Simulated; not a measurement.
# Mn4Pt4Sb4, r2SCAN: a self-consistent calculation at fixed positions

Program: an electronic-structure code (development build), plane waves with its own PAW datasets. The cell is strained, with displaced atoms. It was generated, and needn't be a real material.

## Input

Lengths are in Å, energies in eV and positions fractional. Keys for the starting density, mixing and convergence are left out.

```yaml
crystal:
  lattice:
    - [-6.22663, 0.044048, -0.119198]
    - [0.119198, 0.067439, 6.263654]
    - [3.009668, 6.25968, -3.00479]
  atoms:
    - { symbol: Mn, position: [0.881745, 0.372099, 0.254514] }
    - { symbol: Mn, position: [0.360153, 0.86399, 0.250358] }
    - { symbol: Mn, position: [0.621873, 0.645774, 0.755052] }
    - { symbol: Mn, position: [0.119856, 0.134666, 0.736321] }
    - { symbol: Pt, position: [0.747, 0.753183, 0.511556] }
    - { symbol: Pt, position: [0.233188, 0.250138, 0.49644] }
    - { symbol: Pt, position: [0.002558, 0.486649, 0.994506] }
    - { symbol: Pt, position: [0.479724, 0.976604, 0.978274] }
    - { symbol: Sb, position: [0.003546, 0.006249, 0.00417] }
    - { symbol: Sb, position: [0.50171, 0.492721, 0.999368] }
    - { symbol: Sb, position: [0.744225, 0.248676, 0.517666] }
    - { symbol: Sb, position: [0.27626, 0.7664, 0.49983] }
kpoints:
  mp_grid: { grid: [3, 3, 3], shift: [0.5, 0.0, 0.5] }
magnetization:
  spin_polarized: false
scf:
  occupations: { method: gaussian, width: 0.2706 }
  lower_state_search: "off"
hamiltonian:
  pseudopotentials: { kind: paw }
  xc: r2scan
basis:
  ecutwfc: 500
```

## Result

- Free energy: -91754.0362 eV per cell, -7646.1697 eV per atom (its zero depends on the PAW datasets)
- Energy extrapolated to zero smearing: -91753.6585 eV per cell
- Valence electrons: 192
- k-points at the start of the run: 14
- Spin: not polarised

Electrons near each atom are the smooth valence density's integral over a sphere (radii in Å: Mn 1.40, Pt 1.40, Sb 1.40). The spheres may overlap, only waves up to 11 Å⁻¹ are summed, and the values aren't ionic charges.

| Atom | Electrons |
|---|---|
| Mn 1 | 14.37 |
| Mn 2 | 14.57 |
| Mn 3 | 14.58 |
| Mn 4 | 14.59 |
| Pt 5 | 16.87 |
| Pt 6 | 16.88 |
| Pt 7 | 16.86 |
| Pt 8 | 16.84 |
| Sb 9 | 13.08 |
| Sb 10 | 13.06 |
| Sb 11 | 13.06 |
| Sb 12 | 13.17 |

Long-wave Fourier components of the smooth valence density, as its integral over the cell times exp(-iG·r), in electrons:

| h k l | d, Å | Re | Im |
|---|---|---|---|
| 0 0 1 | 6.314 | -1.19 | 4.59 |
| 0 1 0 | 5.657 | 1.81 | 0.92 |
| 1 0 0 | 5.614 | 0.37 | -3.24 |
| 0 1 -1 | 5.560 | -2.20 | -1.02 |
| 1 0 -1 | 5.550 | 3.99 | 1.63 |
| 1 -1 0 | 4.500 | -0.20 | 7.24 |
| 1 1 -1 | 4.331 | 0.51 | 5.49 |
| 1 -1 -1 | 3.674 | -7.54 | -44.4 |
| 1 -1 1 | 3.656 | -12.4 | 42.0 |
| 1 1 0 | 3.614 | -9.65 | -53.8 |
| 1 1 -2 | 3.530 | -9.70 | 42.7 |
| 0 1 1 | 3.529 | -2.61 | 3.09 |
| 1 0 1 | 3.510 | -3.34 | -3.89 |
| 1 0 -2 | 3.463 | -4.24 | 3.32 |

This state isn't known to be the ground state.
